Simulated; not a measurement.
# HSnGaSr, PBE: a self-consistent calculation at fixed positions

Program: an electronic-structure code (development build), plane waves with its own PAW datasets. The cell is a known structure type with other elements put in, at an estimated volume. It was generated, and needn't be a real material.

## Input

Lengths are in Å, energies in eV and positions fractional. Keys for the starting density, mixing and convergence are left out.

```yaml
crystal:
  lattice:
    - [2.272511, 3.936099, 0.0]
    - [-2.272511, 3.936099, 0.0]
    - [0.0, 0.0, 5.148958]
  atoms:
    - { symbol: H, position: [0.6667, 0.6666, 0.964] }
    - { symbol: Sn, position: [0.3333, 0.3334, 0.4465] }
    - { symbol: Ga, position: [0.6667, 0.6666, 0.6164] }
    - { symbol: Sr, position: [0.0, 0.0, 0.0] }
kpoints:
  mp_grid: { grid: [5, 5, 4], shift: [0.0, 0.0, 0.0] }
magnetization:
  spin_polarized: false
scf:
  occupations: { method: fermi_dirac, width: 0.0254 }
  lower_state_search: "off"
hamiltonian:
  pseudopotentials: { kind: paw }
  xc: pbe
basis:
  ecutwfc: 420
```

## Result

- Free energy: -13369.0631 eV per cell, -3342.2658 eV per atom (its zero depends on the PAW datasets)
- Energy extrapolated to zero smearing: -13369.0631 eV per cell
- Valence electrons: 38
- k-points at the start of the run: 33
- Spin: not polarised

Electrons near each atom are the smooth valence density's integral over a sphere (radii in Å: H 0.66, Sn 1.40, Ga 1.40, Sr 1.40). The spheres may overlap, only waves up to 11 Å⁻¹ are summed, and the values aren't ionic charges.

| Atom | Electrons |
|---|---|
| H 1 | 0.64 |
| Sn 2 | 12.30 |
| Ga 3 | 12.01 |
| Sr 4 | 8.02 |

Long-wave Fourier components of the smooth valence density, as its integral over the cell times exp(-iG·r), in electrons:

| h k l | d, Å | Re | Im |
|---|---|---|---|
| 0 0 1 | 5.149 | -11.0 | 3.97 |
| 0 1 0 | 3.936 | -4.62 | 0.98 |
| 1 1 0 | 3.936 | -4.61 | -0.98 |
| 1 0 0 | 3.936 | -4.61 | 0.98 |
| 0 1 1 | 3.127 | 3.95 | -0.23 |
| 0 1 -1 | 3.127 | 19.8 | 3.29 |
| 1 1 1 | 3.127 | 19.8 | -3.29 |
| 1 1 -1 | 3.127 | 3.94 | 0.23 |
| 1 0 1 | 3.127 | 3.94 | -0.23 |
| 1 0 -1 | 3.127 | 19.8 | 3.29 |
| 0 0 2 | 2.575 | 10.7 | -3.65 |
| 1 -1 0 | 2.272 | 17.3 | 0.00 |
| 1 2 0 | 2.272 | 17.3 | 0.00 |
| 2 1 0 | 2.272 | 17.3 | 0.00 |

This state isn't known to be the ground state.
